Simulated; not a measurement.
# Mg2Pb2Li4, a composed functional: a self-consistent calculation at fixed positions

Program: an electronic-structure code (development build), plane waves with its own PAW datasets. The cell is strained, with displaced atoms. It was generated, and needn't be a real material.

## Input

Lengths are in Å, energies in eV and positions fractional. Keys for the starting density, mixing and convergence are left out.

```yaml
crystal:
  lattice:
    - [-3.290022, 6.822568, 3.496824]
    - [3.365905, 0.080682, 3.411344]
    - [3.402255, 3.445235, 0.044332]
  atoms:
    - { symbol: Mg, position: [0.991163, 0.014684, 0.000198] }
    - { symbol: Mg, position: [0.503738, 0.514696, 0.983066] }
    - { symbol: Pb, position: [0.228315, 0.760149, 0.516602] }
    - { symbol: Pb, position: [0.773183, 0.271752, 0.481902] }
    - { symbol: Li, position: [0.12364, 0.340759, 0.261162] }
    - { symbol: Li, position: [0.618057, 0.843378, 0.286808] }
    - { symbol: Li, position: [0.365136, 0.124828, 0.750495] }
    - { symbol: Li, position: [0.862189, 0.614435, 0.758152] }
kpoints:
  mp_grid: { grid: [3, 5, 5], shift: [0.5, 0.0, 0.5] }
magnetization:
  spin_polarized: false
scf:
  occupations: { method: fermi_dirac }
  lower_state_search: "off"
hamiltonian:
  pseudopotentials: { kind: paw }
  xc: { exchange: { rpw86: 0.64, pbe: 0.36 }, correlation: pbesol }
basis:
  ecutwfc: 420
```

## Result

- Free energy: -28642.8123 eV per cell, -3580.3515 eV per atom (its zero depends on the PAW datasets)
- Energy extrapolated to zero smearing: -28642.7791 eV per cell
- Valence electrons: 60
- k-points at the start of the run: 38
- Spin: not polarised

Electrons near each atom are the smooth valence density's integral over a sphere (radii in Å: Mg 1.40, Pb 1.40, Li 1.40). The spheres may overlap, only waves up to 11 Å⁻¹ are summed, and the values aren't ionic charges.

| Atom | Electrons |
|---|---|
| Mg 1 | 8.86 |
| Mg 2 | 8.83 |
| Pb 3 | 12.15 |
| Pb 4 | 12.16 |
| Li 5 | 2.81 |
| Li 6 | 2.69 |
| Li 7 | 2.66 |
| Li 8 | 2.79 |

Long-wave Fourier components of the smooth valence density, as the integral over the cell of the density times exp(-iG·r), in electrons:

| h k l | d, Å | Re | Im |
|---|---|---|---|
| 1 0 0 | 7.845 | 3.44 | 0.68 |
| 0 1 1 | 4.101 | -1.69 | -1.05 |
| 1 0 1 | 4.101 | -0.40 | -0.41 |
| 0 1 0 | 4.071 | -0.78 | -0.06 |
| 1 1 1 | 3.982 | -3.31 | 1.53 |
| 2 0 0 | 3.923 | -3.00 | 0.63 |
| 0 0 1 | 3.914 | -3.72 | 0.81 |
| 1 -1 0 | 3.858 | -2.12 | -0.14 |
| 1 1 0 | 3.410 | 23.7 | -4.26 |
| 2 0 1 | 3.407 | 23.7 | 1.13 |
| 1 -1 -1 | 3.365 | 23.3 | 2.18 |
| 2 1 1 | 3.175 | -3.38 | 0.93 |
| 1 0 -1 | 3.107 | -3.39 | 1.26 |
| 2 -1 0 | 3.064 | -3.77 | 0.60 |

This state isn't known to be the ground state.
